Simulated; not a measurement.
# Ir2B2Rh, PBE: a self-consistent calculation at fixed positions

Program: an electronic-structure code (development build), plane waves with its own PAW datasets. The cell is a known structure type with other elements put in, then strained and with its atoms displaced. It was generated, and needn't be a real material.

## Input

Lengths are in Å, energies in eV and positions fractional. Keys for the starting density, mixing and convergence are left out.

```yaml
crystal:
  lattice:
    - [-0.017777, 3.423503, -0.015791]
    - [3.374711, -0.017777, -0.015832]
    - [1.701414, 1.725752, -4.920462]
  atoms:
    - { symbol: Ir, position: [0.775824, 0.235451, 0.529421] }
    - { symbol: Ir, position: [0.257847, 0.75524, 0.496511] }
    - { symbol: B, position: [0.372498, 0.353796, 0.247254] }
    - { symbol: B, position: [0.67431, 0.634601, 0.726704] }
    - { symbol: Rh, position: [0.008281, 0.003632, 0.990663] }
kpoints:
  mp_grid: { grid: [6, 6, 4], shift: [0.0, 0.5, 0.0] }
magnetization:
  spin_polarized: false
scf:
  occupations: { method: fermi_dirac }
  lower_state_search: "off"
hamiltonian:
  pseudopotentials: { kind: paw }
  xc: pbe
basis:
  ecutwfc: 420
```

## Result

- Free energy: -30581.2132 eV per cell, -6116.2426 eV per atom (its zero depends on the PAW datasets)
- Energy extrapolated to zero smearing: -30581.1567 eV per cell
- Valence electrons: 57
- k-points at the start of the run: 72
- Spin: not polarised

Electrons near each atom are the smooth valence density's integral over a sphere (radii in Å: Ir 1.40, B 1.15, Rh 1.40). The spheres may overlap, only waves up to 11 Å⁻¹ are summed, and the values aren't ionic charges.

| Atom | Electrons |
|---|---|
| Ir 1 | 17.34 |
| Ir 2 | 17.28 |
| B 3 | 3.15 |
| B 4 | 3.78 |
| Rh 5 | 16.03 |

Long-wave Fourier components of the smooth valence density, as its integral over the cell times exp(-iG·r), in electrons:

| h k l | d, Å | Re | Im |
|---|---|---|---|
| 0 0 1 | 4.904 | -13.4 | 3.05 |
| 1 0 1 | 3.241 | 5.66 | 0.86 |
| 1 0 0 | 3.223 | 10.8 | -0.43 |
| 0 1 1 | 3.200 | 10.0 | 0.08 |
| 0 1 0 | 3.182 | 10.7 | -0.27 |
| 0 0 2 | 2.452 | 22.1 | -1.81 |
| 1 -1 0 | 2.416 | -4.93 | 1.48 |
| 1 1 1 | 2.391 | -4.84 | 2.22 |
| 1 0 2 | 2.376 | 13.6 | -0.51 |
| 0 1 2 | 2.359 | 7.58 | 1.33 |
| 1 0 -1 | 2.353 | 10.5 | -1.27 |
| 0 1 -1 | 2.337 | 7.32 | -0.99 |
| 1 -1 -1 | 2.167 | 20.2 | -1.32 |
| 1 -1 1 | 2.167 | 19.9 | -2.45 |

This state isn't known to be the ground state.
